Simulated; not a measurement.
# Sr2Cr2O8, PBE: a self-consistent calculation at fixed positions

Program: an electronic-structure code (development build), plane waves with its own PAW datasets. The cell matches entry 1547818 of the Crystallography Open Database, at 1.025 times its volume per atom.

## Input

Lengths are in Å, energies in eV and positions fractional. Keys for the starting density, mixing and convergence are left out.

```yaml
crystal:
  lattice:
    - [0.0, 5.011742, 0.0]
    - [5.011742, 0.0, 0.0]
    - [2.505871, 2.505871, -5.971737]
  atoms:
    - { symbol: Sr, position: [0.875, 0.625, 0.75] }
    - { symbol: Sr, position: [0.125, 0.375, 0.25] }
    - { symbol: Cr, position: [0.375, 0.125, 0.75] }
    - { symbol: Cr, position: [0.625, 0.875, 0.25] }
    - { symbol: O, position: [0.1577, 0.2824, 0.9098] }
    - { symbol: O, position: [0.7824, 0.9325, 0.4098] }
    - { symbol: O, position: [0.4325, 0.8078, 0.9098] }
    - { symbol: O, position: [0.3078, 0.6577, 0.4098] }
    - { symbol: O, position: [0.8423, 0.7176, 0.0902] }
    - { symbol: O, position: [0.2176, 0.0675, 0.5902] }
    - { symbol: O, position: [0.5675, 0.1922, 0.0902] }
    - { symbol: O, position: [0.6922, 0.3423, 0.5902] }
kpoints:
  mp_grid: { grid: [4, 4, 3], shift: [0.5, 0.5, 0.5] }
magnetization:
  spin_polarized: false
scf:
  occupations: { method: fermi_dirac }
  lower_state_search: "off"
hamiltonian:
  pseudopotentials: { kind: paw }
  xc: pbe
basis:
  ecutwfc: 420
```

## Result

- Free energy: -18391.4815 eV per cell, -1532.6235 eV per atom (its zero depends on the PAW datasets)
- Energy extrapolated to zero smearing: -18391.4815 eV per cell
- Valence electrons: 96
- k-points at the start of the run: 24
- Spin: not polarised

Electrons near each atom are the smooth valence density's integral over a sphere (radii in Å: Sr 1.40, Cr 1.40, O 0.95). The spheres may overlap, only waves up to 11 Å⁻¹ are summed, and the values aren't ionic charges.

| Atom | Electrons |
|---|---|
| Sr 1 | 8.18 |
| Sr 2 | 8.18 |
| Cr 3 | 16.43 |
| Cr 4 | 16.43 |
| O 5 | 5.71 |
| O 6 | 5.71 |
| O 7 | 5.71 |
| O 8 | 5.71 |
| O 9 | 5.71 |
| O 10 | 5.71 |
| O 11 | 5.71 |
| O 12 | 5.71 |

Long-wave Fourier components of the smooth valence density, as its integral over the cell times exp(-iG·r), in electrons:

| h k l | d, Å | Re | Im |
|---|---|---|---|
| 0 1 0 | 4.621 | 11.8 | 0.00 |
| 0 1 1 | 4.621 | 11.8 | 0.00 |
| 1 0 0 | 4.621 | -11.8 | 0.00 |
| 1 0 1 | 4.621 | 11.8 | 0.00 |
| 0 1 2 | 3.117 | -14.3 | 0.00 |
| 0 1 -1 | 3.117 | -14.3 | 0.00 |
| 1 0 2 | 3.117 | 14.3 | 0.00 |
| 1 0 -1 | 3.117 | -14.3 | 0.00 |
| 1 1 0 | 3.048 | -29.0 | 0.00 |
| 1 1 2 | 3.048 | 29.0 | 0.00 |
| 1 -1 1 | 3.048 | 29.0 | 0.00 |
| 1 -1 -1 | 3.048 | -29.0 | 0.00 |
| 0 0 2 | 2.986 | -12.5 | 0.00 |
| 0 2 1 | 2.506 | 5.68 | 0.00 |

This state isn't known to be the ground state.
